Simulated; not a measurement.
# CdSe2Br2, PBE: a self-consistent calculation at fixed positions

Program: an electronic-structure code (development build), plane waves with its own PAW datasets. The cell is a known structure type with other elements put in, then strained and with its atoms displaced. It was generated, and needn't be a real material.

## Input

Lengths are in Å, energies in eV and positions fractional. Keys for the starting density, mixing and convergence are left out.

```yaml
crystal:
  lattice:
    - [4.824355, 4.867405, 0.017296]
    - [4.816953, -4.860003, 0.084508]
    - [-0.049176, 0.032466, -4.627402]
  atoms:
    - { symbol: Cd, position: [0.009186, 0.99855, 0.995747] }
    - { symbol: Se, position: [0.247613, 0.745692, 0.002579] }
    - { symbol: Se, position: [0.760521, 0.255117, 0.014765] }
    - { symbol: Br, position: [0.241171, 0.230134, 0.492423] }
    - { symbol: Br, position: [0.762059, 0.772766, 0.499812] }
kpoints:
  mp_grid: { grid: [3, 3, 4], shift: [0.0, 0.5, 0.5] }
magnetization:
  spin_polarized: false
scf:
  occupations: { method: fermi_dirac, width: 0.0655 }
  lower_state_search: "off"
hamiltonian:
  pseudopotentials: { kind: paw }
  xc: pbe
basis:
  ecutwfc: 420
```

## Result

- Free energy: -24756.0915 eV per cell, -4951.2183 eV per atom (its zero depends on the PAW datasets)
- Energy extrapolated to zero smearing: -24755.9678 eV per cell
- Valence electrons: 66
- k-points at the start of the run: 18
- Spin: not polarised

Electrons near each atom are the smooth valence density's integral over a sphere (radii in Å: Cd 1.40, Se 1.40, Br 1.40). The spheres may overlap, only waves up to 11 Å⁻¹ are summed, and the values aren't ionic charges.

| Atom | Electrons |
|---|---|
| Cd 1 | 18.77 |
| Se 2 | 14.66 |
| Se 3 | 14.61 |
| Br 4 | 5.85 |
| Br 5 | 5.84 |

Long-wave Fourier components of the smooth valence density, as its integral over the cell times exp(-iG·r), in electrons:

| h k l | d, Å | Re | Im |
|---|---|---|---|
| 1 0 0 | 6.853 | 20.1 | -1.09 |
| 0 1 0 | 6.841 | 18.9 | 0.16 |
| 1 -1 0 | 4.863 | -0.23 | -0.51 |
| 1 1 0 | 4.820 | 33.7 | -1.38 |
| 0 0 1 | 4.626 | 33.3 | -1.24 |
| 0 1 -1 | 3.877 | 14.8 | -0.22 |
| 1 0 -1 | 3.844 | 15.1 | -1.29 |
| 1 0 1 | 3.825 | 16.6 | -0.64 |
| 0 1 1 | 3.789 | 12.4 | 0.63 |
| 2 0 0 | 3.426 | -15.6 | -0.35 |
| 0 2 0 | 3.420 | -15.4 | 0.51 |
| 1 -1 1 | 3.376 | -15.4 | 1.04 |
| 1 1 -1 | 3.373 | 44.2 | -0.77 |
| 1 -1 -1 | 3.329 | -15.3 | -1.88 |

This state isn't known to be the ground state.
